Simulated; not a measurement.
# Bi2Mg2BaLiSnB2O6, RPBE: a self-consistent calculation at fixed positions

Program: an electronic-structure code (development build), plane waves with its own PAW datasets. The cell is a stack of two films. It was generated, and needn't be a real material.

## Input

Lengths are in Å, energies in eV and positions fractional. Keys for the starting density, mixing and convergence are left out.

```yaml
crystal:
  lattice:
    - [4.761479, -0.062218, 0.113585]
    - [2.326855, 3.925627, 0.048963]
    - [0.341735, -0.027198, 14.491903]
  atoms:
    - { symbol: Bi, position: [0.833183, 0.965088, 0.242073] }
    - { symbol: Bi, position: [0.178991, 0.282958, 0.531135] }
    - { symbol: Mg, position: [0.817633, 0.957238, 0.463964] }
    - { symbol: Mg, position: [0.171869, 0.288415, 0.310361] }
    - { symbol: Ba, position: [0.512173, 0.629284, 0.083437] }
    - { symbol: Li, position: [0.986533, 0.053219, 0.933125] }
    - { symbol: Sn, position: [0.659193, 0.714833, 0.771469] }
    - { symbol: B, position: [0.306813, 0.432308, 0.838739] }
    - { symbol: B, position: [0.967249, 0.07666, 0.699009] }
    - { symbol: O, position: [0.632401, 0.097532, 0.838652] }
    - { symbol: O, position: [0.348095, 0.687072, 0.844129] }
    - { symbol: O, position: [0.017568, 0.413216, 0.8389] }
    - { symbol: O, position: [0.733683, 0.360425, 0.691749] }
    - { symbol: O, position: [0.96195, 0.770397, 0.690515] }
    - { symbol: O, position: [0.306081, 0.019175, 0.69763] }
kpoints:
  mp_grid: { grid: [5, 5, 2], shift: [0.5, 0.0, 0.0] }
magnetization:
  spin_polarized: false
scf:
  occupations: { method: gaussian, width: 0.0603 }
  lower_state_search: "off"
hamiltonian:
  pseudopotentials: { kind: paw }
  xc: rpbe
basis:
  ecutwfc: 420
```

## Result

- Free energy: -44604.2937 eV per cell, -2973.6196 eV per atom (its zero depends on the PAW datasets)
- Energy extrapolated to zero smearing: -44604.2873 eV per cell
- Valence electrons: 119
- k-points at the start of the run: 26
- Spin: not polarised

Electrons near each atom are the smooth valence density's integral over a sphere (radii in Å: Bi 1.40, Mg 1.40, Ba 1.40, Li 1.40, Sn 1.40, B 1.15, O 0.95). The spheres may overlap, only waves up to 11 Å⁻¹ are summed, and the values aren't ionic charges.

| Atom | Electrons |
|---|---|
| Bi 1 | 13.01 |
| Bi 2 | 12.78 |
| Mg 3 | 8.88 |
| Mg 4 | 8.87 |
| Ba 5 | 7.37 |
| Li 6 | 2.76 |
| Sn 7 | 14.00 |
| B 8 | 5.08 |
| B 9 | 5.56 |
| O 10 | 5.83 |
| O 11 | 6.12 |
| O 12 | 5.95 |
| O 13 | 6.14 |
| O 14 | 5.92 |
| O 15 | 5.85 |

Long-wave Fourier components of the smooth valence density, as its integral over the cell times exp(-iG·r), in electrons:

| h k l | d, Å | Re | Im |
|---|---|---|---|
| 0 0 1 | 14.480 | -10.1 | 23.9 |
| 0 0 2 | 7.240 | -29.3 | 7.40 |
| 0 0 3 | 4.827 | -16.1 | -4.71 |
| 1 0 0 | 4.125 | 10.7 | 8.37 |
| 1 1 0 | 4.029 | -12.2 | 2.53 |
| 1 0 1 | 4.012 | -16.3 | -3.44 |
| 0 1 0 | 3.956 | 10.3 | -2.46 |
| 1 0 -1 | 3.923 | -12.2 | 12.1 |
| 1 1 1 | 3.921 | 28.6 | -9.49 |
| 1 1 -1 | 3.844 | -1.04 | -2.91 |
| 0 1 -1 | 3.819 | -0.42 | 22.2 |
| 0 1 1 | 3.813 | -16.6 | 4.35 |
| 1 0 2 | 3.651 | 1.73 | -11.1 |
| 0 0 4 | 3.620 | 18.2 | -9.10 |

This state isn't known to be the ground state.
